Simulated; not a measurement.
# Ta8V15Al, r2SCAN: a self-consistent calculation at fixed positions

Program: an electronic-structure code (development build), plane waves with its own PAW datasets. The cell is a crystal's, with a point defect. It was generated, and needn't be a real material.

## Input

Lengths are in Å, energies in eV and positions fractional. Keys for the starting density, mixing and convergence are left out.

```yaml
crystal:
  lattice:
    - [-7.202166, -0.07682, 0.124985]
    - [-0.124985, -0.117509, 7.288489]
    - [3.61541, 7.051182, 3.464243]
  atoms:
    - { symbol: Ta, position: [0.989391, 0.000512, 0.996618] }
    - { symbol: Ta, position: [0.497744, 0.493674, 0.994461] }
    - { symbol: Ta, position: [0.75385, 0.754778, 0.508776] }
    - { symbol: Ta, position: [0.26326, 0.24322, 0.505747] }
    - { symbol: Ta, position: [0.876345, 0.112332, 0.257866] }
    - { symbol: Ta, position: [0.383139, 0.616023, 0.263385] }
    - { symbol: Ta, position: [0.632314, 0.872126, 0.757983] }
    - { symbol: Ta, position: [0.113516, 0.37278, 0.753103] }
    - { symbol: V, position: [0.680258, 0.301198, 0.621532] }
    - { symbol: V, position: [0.196991, 0.807862, 0.632356] }
    - { symbol: Al, position: [0.93479, 0.566497, 0.120188] }
    - { symbol: V, position: [0.436105, 0.057717, 0.125788] }
    - { symbol: V, position: [0.8064, 0.447457, 0.868868] }
    - { symbol: V, position: [0.311646, 0.944633, 0.859902] }
    - { symbol: V, position: [0.566155, 0.186966, 0.378729] }
    - { symbol: V, position: [0.054045, 0.693558, 0.365295] }
    - { symbol: V, position: [0.80568, 0.438121, 0.365519] }
    - { symbol: V, position: [0.316921, 0.945879, 0.364287] }
    - { symbol: V, position: [0.567199, 0.196662, 0.871484] }
    - { symbol: V, position: [0.049595, 0.682254, 0.871839] }
    - { symbol: V, position: [0.942144, 0.057105, 0.629515] }
    - { symbol: V, position: [0.431915, 0.569352, 0.621037] }
    - { symbol: V, position: [0.681345, 0.825415, 0.1221] }
    - { symbol: V, position: [0.203374, 0.305657, 0.126501] }
kpoints:
  mp_grid: { grid: [3, 3, 3], shift: [0.0, 0.0, 0.5] }
magnetization:
  spin_polarized: false
scf:
  occupations: { method: fermi_dirac }
  lower_state_search: "off"
hamiltonian:
  pseudopotentials: { kind: paw }
  xc: r2scan
basis:
  ecutwfc: 500
```

## Result

- Free energy: -123853.3593 eV per cell, -5160.5566 eV per atom (its zero depends on the PAW datasets)
- Energy extrapolated to zero smearing: -123852.9875 eV per cell
- Valence electrons: 302
- k-points at the start of the run: 14
- Spin: not polarised

Electrons near each atom are the smooth valence density's integral over a sphere (radii in Å: Ta 1.40, V 1.40, Al 1.40). The spheres may overlap, only waves up to 11 Å⁻¹ are summed, and the values aren't ionic charges.

| Atom | Electrons |
|---|---|
| Ta 1 | 11.09 |
| Ta 2 | 11.08 |
| Ta 3 | 11.11 |
| Ta 4 | 11.08 |
| Ta 5 | 11.08 |
| Ta 6 | 11.06 |
| Ta 7 | 11.15 |
| Ta 8 | 11.06 |
| V 9 | 12.63 |
| V 10 | 12.59 |
| Al 11 | 2.71 |
| V 12 | 12.63 |
| V 13 | 12.57 |
| V 14 | 12.56 |
| V 15 | 12.67 |
| V 16 | 12.50 |
| V 17 | 12.42 |
| V 18 | 12.54 |
| V 19 | 12.55 |
| V 20 | 12.54 |
| V 21 | 12.60 |
| V 22 | 12.57 |
| V 23 | 12.57 |
| V 24 | 12.57 |

Long-wave Fourier components of the smooth valence density, as its integral over the cell times exp(-iG·r), in electrons:

| h k l | d, Å | Re | Im |
|---|---|---|---|
| 0 0 1 | 7.068 | -7.26 | 8.91 |
| 0 1 0 | 6.560 | 11.7 | -3.99 |
| 1 0 -1 | 6.468 | -1.18 | -8.93 |
| 0 1 1 | 6.391 | 1.75 | -9.51 |
| 1 0 0 | 6.361 | -11.5 | -1.04 |
| 1 1 0 | 5.208 | 7.76 | 3.92 |
| 1 -1 -1 | 5.035 | 1.41 | 9.63 |
| 1 1 -1 | 4.271 | -18.7 | -15.0 |
| 1 1 1 | 4.119 | -16.4 | 14.9 |
| 1 -1 0 | 4.116 | -12.1 | -18.1 |
| 1 -1 -2 | 4.085 | -24.2 | 29.6 |
| 0 1 -1 | 4.015 | 7.90 | 4.14 |
| 1 0 -2 | 3.980 | 3.36 | -6.28 |
| 1 0 1 | 3.905 | -6.53 | 5.94 |

This state isn't known to be the ground state.
